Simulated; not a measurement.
# O6Cr2, HSE06: a self-consistent calculation at fixed positions

Program: an electronic-structure code (development build), plane waves with its own PAW datasets. The cell is strained, with displaced atoms. It was generated, and needn't be a real material.

## Input

Lengths are in Å, energies in eV and positions fractional. Keys for the starting density, mixing and convergence are left out.

```yaml
crystal:
  lattice:
    - [2.52380357, 4.35316696, 0.00453144]
    - [2.29932868, -4.22753762, 0.05172871]
    - [-0.06746753, 0.03167628, -5.95115224]
  atoms:
    - { symbol: O, position: [0.13581881, 0.47270751, 0.73930572] }
    - { symbol: O, position: [0.4527612, 0.18388095, 0.25601347] }
    - { symbol: Cr, position: [0.93241862, 0.11565034, 0.73681338] }
    - { symbol: Cr, position: [0.10733796, 0.91959094, 0.26979835] }
    - { symbol: O, position: [0.89501905, 0.89027936, 0.99378743] }
    - { symbol: O, position: [0.89145993, 0.87973001, 0.49311494] }
    - { symbol: O, position: [0.6393168, 0.18564626, 0.74714703] }
    - { symbol: O, position: [0.23490119, 0.6517964, 0.23410803] }
kpoints:
  mp_grid: { grid: [3, 3, 2], shift: [0, 0, 0] }
magnetization:
  spin_polarized: false
scf:
  occupations: { method: fermi_dirac }
hamiltonian:
  pseudopotentials: { kind: paw }
  xc: hse06
basis:
  ecutwfc: 420
```

## Result

The hybrid ran on the mesh above. Its free energy and density were then corrected to a 4×5×3 mesh, by adding the change that a PBE run showed between the two meshes.

- Free energy: -10147.8629 eV per cell, -1268.4829 eV per atom (its zero depends on the PAW datasets)
- Valence electrons: 64
- k-points at the start of the run: 10
- Spin: not polarised

Electrons near each atom are the smooth valence density's integral over a sphere (radii in Å: O 0.95, Cr 1.40). The spheres may overlap, only waves up to 11 Å⁻¹ are summed, and the values aren't ionic charges.

| Atom | Electrons |
|---|---|
| O 1 | 5.85 |
| O 2 | 5.72 |
| Cr 3 | 16.39 |
| Cr 4 | 16.10 |
| O 5 | 5.62 |
| O 6 | 5.83 |
| O 7 | 5.56 |
| O 8 | 5.51 |

Long-wave Fourier components of the smooth valence density, as its integral over the cell times exp(-iG·r), in electrons:

| h k l | d, Å | Re | Im |
|---|---|---|---|
| 0 0 1 | 5.950 | -2.54 | 0.01 |
| 1 0 0 | 4.297 | 22.2 | -2.38 |
| 1 -1 0 | 4.286 | 6.11 | -0.23 |
| 0 1 0 | 4.109 | 21.1 | -1.14 |
| 1 0 -1 | 3.508 | 15.0 | -5.38 |
| 1 -1 1 | 3.497 | -24.1 | -1.34 |
| 1 0 1 | 3.459 | -18.0 | 5.56 |
| 1 -1 -1 | 3.458 | 22.1 | 2.86 |
| 0 1 -1 | 3.422 | -17.5 | 3.61 |
| 0 1 1 | 3.341 | 14.3 | -2.74 |
| 0 0 2 | 2.975 | -26.2 | 0.21 |
| 2 -1 0 | 2.516 | 9.14 | 13.6 |
| 1 0 -2 | 2.463 | -4.38 | 10.8 |
| 1 -1 2 | 2.457 | 15.0 | 1.18 |

This state isn't known to be the ground state.
